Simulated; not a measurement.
# SnGeS4Sr2, r2SCAN with spin-orbit coupling: a self-consistent calculation at fixed positions

Program: an electronic-structure code (development build), plane waves with its own PAW datasets. The cell is a known structure type with other elements put in, then strained and with its atoms displaced. It was generated, and needn't be a real material.

## Input

Lengths are in Å, energies in eV and positions fractional. Keys for the starting density, mixing and convergence are left out.

```yaml
crystal:
  lattice:
    - [-3.580191, 3.491058, 4.275179]
    - [3.461312, -3.367676, 4.071563]
    - [3.577488, 3.364973, -4.171478]
  atoms:
    - { symbol: Sn, position: [0.01721, 0.996332, 0.005966] }
    - { symbol: Ge, position: [0.50695, 0.509826, 0.009023] }
    - { symbol: S, position: [0.490963, 0.464964, 0.612246] }
    - { symbol: S, position: [0.503951, 0.159426, 0.99337] }
    - { symbol: S, position: [0.860781, 0.870924, 0.412707] }
    - { symbol: S, position: [0.160938, 0.56022, 0.020868] }
    - { symbol: Sr, position: [0.736874, 0.240558, 0.483735] }
    - { symbol: Sr, position: [0.259886, 0.73034, 0.524704] }
kpoints:
  mp_grid: { grid: [4, 4, 4], shift: [0.0, 0.5, 0.0] }
magnetization:
  noncollinear: true
  spin_orbit: true
scf:
  occupations: { method: fermi_dirac, width: 0.0433 }
hamiltonian:
  pseudopotentials: { kind: paw_fr }
  xc: r2scan
basis:
  ecutwfc: 500
```

## Result

- Free energy: -21057.8223 eV per cell, -2632.2278 eV per atom (its zero depends on the PAW datasets)
- Energy extrapolated to zero smearing: -21057.8106 eV per cell
- Valence electrons: 72
- k-points at the start of the run: 32
- Spin: spinor wavefunctions, with every site's spin moment under 0.01 μB

Electrons near each atom are the smooth valence density's integral over a sphere (radii in Å: Sn 1.40, Ge 1.40, S 1.32, Sr 1.40). The spheres may overlap, only waves up to 11 Å⁻¹ are summed, and the values aren't ionic charges.

| Atom | Electrons |
|---|---|
| Sn 1 | 11.95 |
| Ge 2 | 13.10 |
| S 3 | 5.50 |
| S 4 | 5.55 |
| S 5 | 5.41 |
| S 6 | 5.37 |
| Sr 7 | 8.30 |
| Sr 8 | 8.26 |

Long-wave Fourier components of the smooth valence density, as its integral over the cell times exp(-iG·r), in electrons:

| h k l | d, Å | Re | Im |
|---|---|---|---|
| 1 0 -1 | 5.455 | -4.29 | -2.58 |
| 1 0 0 | 5.375 | -5.75 | -1.21 |
| 0 1 0 | 5.305 | -4.32 | 1.10 |
| 0 1 -1 | 5.220 | -2.30 | 0.67 |
| 1 -1 0 | 4.910 | 11.6 | -1.60 |
| 0 0 1 | 4.909 | 10.4 | -0.54 |
| 1 1 -1 | 4.171 | 1.40 | -2.34 |
| 1 -1 -1 | 3.518 | 19.4 | -1.92 |
| 1 -1 1 | 3.427 | 20.5 | -2.88 |
| 2 0 -1 | 3.245 | 27.7 | -9.63 |
| 1 1 0 | 3.181 | 28.9 | 8.48 |
| 1 1 -2 | 3.176 | 27.7 | 11.4 |
| 0 2 -1 | 3.116 | 26.0 | -7.42 |
| 2 -1 -1 | 2.969 | -0.87 | 3.39 |

This state isn't known to be the ground state.
